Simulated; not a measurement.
# Cl8Ag2Au2, PBE: a self-consistent calculation at fixed positions

Program: an electronic-structure code (development build), plane waves with its own PAW datasets. The cell is strained, with displaced atoms. It was generated, and needn't be a real material.

## Input

Lengths are in Å, energies in eV and positions fractional. Keys for the starting density, mixing and convergence are left out.

```yaml
crystal:
  lattice:
    - [-0.033636, 4.110312, -0.003691]
    - [3.168289, -2.085324, 5.529894]
    - [10.02536, 1.97687, -5.327409]
  atoms:
    - { symbol: Cl, position: [0.280262, 0.126068, 0.152109] }
    - { symbol: Cl, position: [0.830981, 0.374969, 0.352147] }
    - { symbol: Cl, position: [0.694815, 0.863559, 0.853196] }
    - { symbol: Cl, position: [0.185912, 0.624927, 0.644877] }
    - { symbol: Cl, position: [0.258798, 0.337129, 0.910536] }
    - { symbol: Cl, position: [0.3268, 0.189047, 0.590406] }
    - { symbol: Cl, position: [0.760255, 0.673578, 0.091409] }
    - { symbol: Cl, position: [0.677318, 0.824154, 0.405959] }
    - { symbol: Ag, position: [0.736236, 0.255897, 0.756127] }
    - { symbol: Ag, position: [0.274882, 0.748285, 0.252869] }
    - { symbol: Au, position: [0.045408, 0.006618, 0.994507] }
    - { symbol: Au, position: [0.499859, 0.49979, 0.493503] }
kpoints:
  mp_grid: { grid: [5, 3, 2], shift: [0.5, 0.0, 0.5] }
magnetization:
  spin_polarized: false
scf:
  occupations: { method: fermi_dirac }
  lower_state_search: "off"
hamiltonian:
  pseudopotentials: { kind: paw }
  xc: pbe
basis:
  ecutwfc: 420
```

## Result

- Free energy: -50119.7687 eV per cell, -4176.6474 eV per atom (its zero depends on the PAW datasets)
- Energy extrapolated to zero smearing: -50119.7629 eV per cell
- Valence electrons: 132
- k-points at the start of the run: 15
- Spin: not polarised

Electrons near each atom are the smooth valence density's integral over a sphere (radii in Å: Cl 1.28, Ag 1.40, Au 1.40). The spheres may overlap, only waves up to 11 Å⁻¹ are summed, and the values aren't ionic charges.

| Atom | Electrons |
|---|---|
| Cl 1 | 6.28 |
| Cl 2 | 6.24 |
| Cl 3 | 6.19 |
| Cl 4 | 6.22 |
| Cl 5 | 6.23 |
| Cl 6 | 6.27 |
| Cl 7 | 6.18 |
| Cl 8 | 6.27 |
| Ag 9 | 17.86 |
| Ag 10 | 17.89 |
| Au 11 | 18.02 |
| Au 12 | 18.11 |

Long-wave Fourier components of the smooth valence density, as its integral over the cell times exp(-iG·r), in electrons:

| h k l | d, Å | Re | Im |
|---|---|---|---|
| 0 0 1 | 11.361 | 0.25 | -0.53 |
| 0 1 0 | 6.360 | -2.12 | -0.43 |
| 0 0 2 | 5.680 | 2.01 | 4.39 |
| 0 1 1 | 5.623 | 64.3 | -0.93 |
| 0 1 -1 | 5.479 | 1.87 | -1.12 |
| 0 1 2 | 4.302 | 0.17 | -0.87 |
| 0 1 -2 | 4.174 | 0.09 | -0.46 |
| 1 -1 0 | 3.879 | 8.10 | -2.06 |
| 1 -1 1 | 3.850 | 6.44 | -3.98 |
| 1 0 0 | 3.846 | -6.55 | -4.05 |
| 1 0 1 | 3.842 | 6.49 | -2.04 |
| 0 0 3 | 3.787 | -0.75 | 0.54 |
| 1 -1 -1 | 3.514 | 10.9 | -3.31 |
| 1 0 -1 | 3.472 | 44.4 | -3.47 |

This state isn't known to be the ground state.
